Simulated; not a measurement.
# Sc4FS7, PBE: a self-consistent calculation at fixed positions

Program: an electronic-structure code (development build), plane waves with its own PAW datasets. The cell is a known structure type with other elements put in, then strained and with its atoms displaced. It was generated, and needn't be a real material.

## Input

Lengths are in Å, energies in eV and positions fractional. Keys for the starting density, mixing and convergence are left out.

```yaml
crystal:
  lattice:
    - [-0.006935, 3.755869, 0.007345]
    - [6.031898, -1.889086, -0.020316]
    - [2.803538, -0.026328, -10.754086]
  atoms:
    - { symbol: Sc, position: [0.126104, 0.249337, 0.073756] }
    - { symbol: Sc, position: [0.876982, 0.76306, 0.924682] }
    - { symbol: Sc, position: [0.34941, 0.65783, 0.333442] }
    - { symbol: Sc, position: [0.697477, 0.357624, 0.657224] }
    - { symbol: F, position: [0.989644, 0.007356, 0.496424] }
    - { symbol: S, position: [0.987348, 0.933191, 0.311237] }
    - { symbol: S, position: [0.029903, 0.073998, 0.686126] }
    - { symbol: S, position: [0.230932, 0.502939, 0.852591] }
    - { symbol: S, position: [0.765803, 0.487067, 0.141829] }
    - { symbol: S, position: [0.330753, 0.707227, 0.549434] }
    - { symbol: S, position: [0.641094, 0.280313, 0.452991] }
    - { symbol: S, position: [0.507532, 0.009986, 0.99726] }
kpoints:
  mp_grid: { grid: [5, 3, 2], shift: [0.0, 0.0, 0.5] }
magnetization:
  spin_polarized: false
scf:
  occupations: { method: fermi_dirac }
  lower_state_search: "off"
hamiltonian:
  pseudopotentials: { kind: paw }
  xc: pbe
basis:
  ecutwfc: 420
```

## Result

- Free energy: -15678.3530 eV per cell, -1306.5294 eV per atom (its zero depends on the PAW datasets)
- Energy extrapolated to zero smearing: -15678.2457 eV per cell
- Valence electrons: 93
- k-points at the start of the run: 15
- Spin: not polarised

Electrons near each atom are the smooth valence density's integral over a sphere (radii in Å: Sc 1.40, F 0.96, S 1.32). The spheres may overlap, only waves up to 11 Å⁻¹ are summed, and the values aren't ionic charges.

| Atom | Electrons |
|---|---|
| Sc 1 | 9.49 |
| Sc 2 | 9.42 |
| Sc 3 | 9.50 |
| Sc 4 | 9.55 |
| F 5 | 6.55 |
| S 6 | 5.28 |
| S 7 | 5.26 |
| S 8 | 5.32 |
| S 9 | 5.36 |
| S 10 | 5.15 |
| S 11 | 5.12 |
| S 12 | 5.36 |

Long-wave Fourier components of the smooth valence density, as its integral over the cell times exp(-iG·r), in electrons:

| h k l | d, Å | Re | Im |
|---|---|---|---|
| 0 0 1 | 10.746 | -1.87 | -0.10 |
| 0 1 0 | 5.829 | -1.66 | -0.71 |
| 0 1 1 | 5.778 | 2.35 | -0.55 |
| 0 0 2 | 5.373 | 12.7 | -0.24 |
| 0 1 -1 | 4.651 | -7.12 | 0.54 |
| 0 1 2 | 4.574 | -13.4 | 0.40 |
| 0 0 3 | 3.582 | 10.1 | 1.01 |
| 1 -1 0 | 3.578 | 7.10 | 1.13 |
| 1 0 0 | 3.572 | 9.64 | 0.75 |
| 0 1 -2 | 3.528 | 29.2 | -3.10 |
| 1 -1 -1 | 3.481 | -1.67 | 0.76 |
| 0 1 3 | 3.472 | -16.9 | 0.30 |
| 1 0 1 | 3.468 | -2.60 | 1.04 |
| 1 0 -1 | 3.317 | 11.6 | -2.23 |

This state isn't known to be the ground state.
